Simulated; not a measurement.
# Rh6CaAs4, PBE: a self-consistent calculation at fixed positions

Program: an electronic-structure code (development build), plane waves with its own PAW datasets. The cell is strained, with displaced atoms. It was generated, and needn't be a real material.

## Input

Lengths are in Å, energies in eV and positions fractional. Keys for the starting density, mixing and convergence are left out.

```yaml
crystal:
  lattice:
    - [7.096917, -0.027246, -0.045385]
    - [-3.572054, 6.207226, 0.025526]
    - [-0.023666, 0.001706, 3.693149]
  atoms:
    - { symbol: Rh, position: [0.539906, 0.480319, 0.999037] }
    - { symbol: Rh, position: [0.920495, 0.462553, 0.005186] }
    - { symbol: Rh, position: [0.52656, 0.045994, 0.993945] }
    - { symbol: Ca, position: [0.01872, 0.030289, 0.038721] }
    - { symbol: As, position: [0.837205, 0.197135, 0.537227] }
    - { symbol: As, position: [0.383917, 0.201888, 0.541499] }
    - { symbol: As, position: [0.831151, 0.642435, 0.522707] }
    - { symbol: As, position: [0.305509, 0.639952, 0.963231] }
    - { symbol: Rh, position: [0.192285, 0.797559, 0.53313] }
    - { symbol: Rh, position: [0.558144, 0.777426, 0.534132] }
    - { symbol: Rh, position: [0.184779, 0.407532, 0.511365] }
kpoints:
  mp_grid: { grid: [3, 3, 5], shift: [0.5, 0.5, 0.5] }
magnetization:
  spin_polarized: false
scf:
  occupations: { method: fermi_dirac }
  lower_state_search: "off"
hamiltonian:
  pseudopotentials: { kind: paw }
  xc: pbe
basis:
  ecutwfc: 420
```

## Result

- Free energy: -59662.6157 eV per cell, -5423.8742 eV per atom (its zero depends on the PAW datasets)
- Energy extrapolated to zero smearing: -59662.5275 eV per cell
- Valence electrons: 172
- k-points at the start of the run: 23
- Spin: not polarised

Electrons near each atom are the smooth valence density's integral over a sphere (radii in Å: Rh 1.40, Ca 1.40, As 1.40). The spheres may overlap, only waves up to 11 Å⁻¹ are summed, and the values aren't ionic charges.

| Atom | Electrons |
|---|---|
| Rh 1 | 16.54 |
| Rh 2 | 16.67 |
| Rh 3 | 16.42 |
| Ca 4 | 8.65 |
| As 5 | 14.74 |
| As 6 | 14.44 |
| As 7 | 14.64 |
| As 8 | 15.36 |
| Rh 9 | 16.78 |
| Rh 10 | 16.68 |
| Rh 11 | 17.04 |

Long-wave Fourier components of the smooth valence density, as its integral over the cell times exp(-iG·r), in electrons:

| h k l | d, Å | Re | Im |
|---|---|---|---|
| 0 1 0 | 6.194 | -21.1 | 5.05 |
| 1 -1 0 | 6.178 | -18.3 | 6.98 |
| 1 0 0 | 6.137 | -11.7 | -8.43 |
| 0 0 1 | 3.693 | -15.2 | 14.5 |
| 1 -2 0 | 3.581 | -8.71 | -0.29 |
| 1 1 0 | 3.557 | -5.21 | -4.13 |
| 2 -1 0 | 3.548 | -4.36 | 0.23 |
| 1 -1 -1 | 3.186 | -6.18 | 0.28 |
| 1 0 -1 | 3.179 | -13.5 | 9.72 |
| 0 1 1 | 3.173 | -10.3 | -5.65 |
| 0 1 -1 | 3.171 | -5.24 | -3.37 |
| 1 -1 1 | 3.154 | -9.63 | -7.14 |
| 1 0 1 | 3.150 | -8.15 | 1.37 |
| 0 2 0 | 3.097 | -0.70 | -12.6 |

This state isn't known to be the ground state.
